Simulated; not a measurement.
# ScSe, r2SCAN: a self-consistent calculation at fixed positions

Program: an electronic-structure code (development build), plane waves with its own PAW datasets. The cell is a known structure type with other elements put in, then strained and with its atoms displaced. It was generated, and needn't be a real material.

## Input

Lengths are in Å, energies in eV and positions fractional. Keys for the starting density, mixing and convergence are left out.

```yaml
crystal:
  lattice:
    - [0.010838, 2.636811, 2.589142]
    - [2.553479, 0.072081, 2.527899]
    - [2.662426, 2.684515, -0.036866]
  atoms:
    - { symbol: Sc, position: [0.456795, 0.455266, 0.491013] }
    - { symbol: Se, position: [0.913664, 0.016255, 0.052144] }
kpoints:
  mp_grid: { grid: [6, 6, 6], shift: [0.5, 0.0, 0.5] }
magnetization:
  spin_polarized: false
scf:
  occupations: { method: fermi_dirac }
  lower_state_search: "off"
hamiltonian:
  pseudopotentials: { kind: paw }
  xc: r2scan
basis:
  ecutwfc: 500
```

## Result

- Free energy: -7621.4697 eV per cell, -3810.7348 eV per atom (its zero depends on the PAW datasets)
- Energy extrapolated to zero smearing: -7621.4500 eV per cell
- Valence electrons: 27
- k-points at the start of the run: 108
- Spin: not polarised

Electrons near each atom are the smooth valence density's integral over a sphere (radii in Å: Sc 1.40, Se 1.40). The spheres may overlap, only waves up to 11 Å⁻¹ are summed, and the values aren't ionic charges.

| Atom | Electrons |
|---|---|
| Sc 1 | 9.96 |
| Se 2 | 15.56 |

Long-wave Fourier components of the smooth valence density, as the integral over the cell of the density times exp(-iG·r), in electrons:

| h k l | d, Å | Re | Im |
|---|---|---|---|
| 0 0 1 | 3.077 | 4.05 | -4.00 |
| 1 1 1 | 3.019 | 5.70 | -2.47 |
| 1 0 0 | 3.004 | 3.25 | 3.98 |
| 0 1 0 | 2.910 | 4.73 | -2.85 |
| 1 0 1 | 2.622 | 15.0 | 3.94 |
| 0 1 1 | 2.599 | 14.2 | -2.25 |
| 1 1 0 | 2.575 | 13.6 | 7.08 |
| 1 1 2 | 1.890 | 10.1 | 0.72 |
| 1 0 -1 | 1.865 | 8.22 | 6.32 |
| 2 1 1 | 1.847 | 8.01 | 7.17 |
| 0 1 -1 | 1.828 | 10.4 | 2.38 |
| 1 -1 0 | 1.805 | 9.04 | 4.17 |
| 1 2 1 | 1.795 | 9.11 | 2.73 |
| 0 1 2 | 1.603 | 1.76 | -5.18 |

This state isn't known to be the ground state.
